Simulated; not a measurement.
# As2Li2N6, a composed functional: a self-consistent calculation at fixed positions

Program: an electronic-structure code (development build), plane waves with its own PAW datasets. The cell is a known structure type with other elements put in, at an estimated volume. It was generated, and needn't be a real material.

## Input

Lengths are in Å, energies in eV and positions fractional. Keys for the starting density, mixing and convergence are left out.

```yaml
crystal:
  lattice:
    - [2.464499, 4.268638, 0.0]
    - [-2.464499, 4.268638, 0.0]
    - [0.0, -2.845759, 4.855873]
  atoms:
    - { symbol: As, position: [0.3386, 0.3386, 0.0158] }
    - { symbol: As, position: [0.6614, 0.6614, 0.9842] }
    - { symbol: Li, position: [0.139, 0.139, 0.417] }
    - { symbol: Li, position: [0.861, 0.861, 0.583] }
    - { symbol: "N", position: [0.2987, 0.5477, 0.7821] }
    - { symbol: "N", position: [0.9357, 0.2987, 0.7821] }
    - { symbol: "N", position: [0.5477, 0.9357, 0.7821] }
    - { symbol: "N", position: [0.7013, 0.4523, 0.2179] }
    - { symbol: "N", position: [0.0643, 0.7013, 0.2179] }
    - { symbol: "N", position: [0.4523, 0.0643, 0.2179] }
kpoints:
  mp_grid: { grid: [5, 5, 4], shift: [0.0, 0.0, 0.5] }
magnetization:
  spin_polarized: false
scf:
  occupations: { method: fermi_dirac }
  lower_state_search: "off"
hamiltonian:
  pseudopotentials: { kind: paw }
  xc:
    exchange: { pbe: { weight: 1.0, kappa: 0.672, mu: 0.1838 } }
    correlation: { pbe: { weight: 1.0, beta: 0.0413 } }
total_charge: -1
basis:
  ecutwfc: 420
```

## Result

- Free energy: -12374.6418 eV per cell, -1237.4642 eV per atom (its zero depends on the PAW datasets)
- Energy extrapolated to zero smearing: -12374.4888 eV per cell
- Valence electrons: 67
- k-points at the start of the run: 50
- Spin: not polarised

Electrons near each atom are the smooth valence density's integral over a sphere (radii in Å: As 1.40, Li 1.40, N 1.02). The spheres may overlap, only waves up to 11 Å⁻¹ are summed, and the values aren't ionic charges.

| Atom | Electrons |
|---|---|
| As 1 | 16.12 |
| As 2 | 16.12 |
| Li 3 | 3.25 |
| Li 4 | 3.25 |
| N 5 | 4.89 |
| N 6 | 4.89 |
| N 7 | 4.89 |
| N 8 | 4.89 |
| N 9 | 4.89 |
| N 10 | 4.89 |

Long-wave Fourier components of the smooth valence density, as its integral over the cell times exp(-iG·r), in electrons:

| h k l | d, Å | Re | Im |
|---|---|---|---|
| 0 0 1 | 4.856 | 25.7 | 0.00 |
| 1 1 -1 | 4.096 | -12.2 | 0.00 |
| 0 1 0 | 4.096 | -12.2 | 0.00 |
| 1 0 0 | 4.096 | -12.2 | 0.00 |
| 1 1 0 | 3.683 | -13.0 | 0.00 |
| 0 1 -1 | 3.683 | -13.0 | 0.00 |
| 1 0 -1 | 3.683 | -13.0 | 0.00 |
| 0 1 1 | 2.771 | -13.6 | 0.00 |
| 1 0 1 | 2.771 | -13.6 | 0.00 |
| 1 1 -2 | 2.771 | -13.6 | 0.00 |
| 1 2 -1 | 2.465 | 12.7 | 0.00 |
| 2 1 -1 | 2.465 | 12.7 | 0.00 |
| 1 -1 0 | 2.465 | 12.7 | 0.00 |
| 0 0 2 | 2.428 | 3.31 | 0.00 |

This state isn't known to be the ground state.
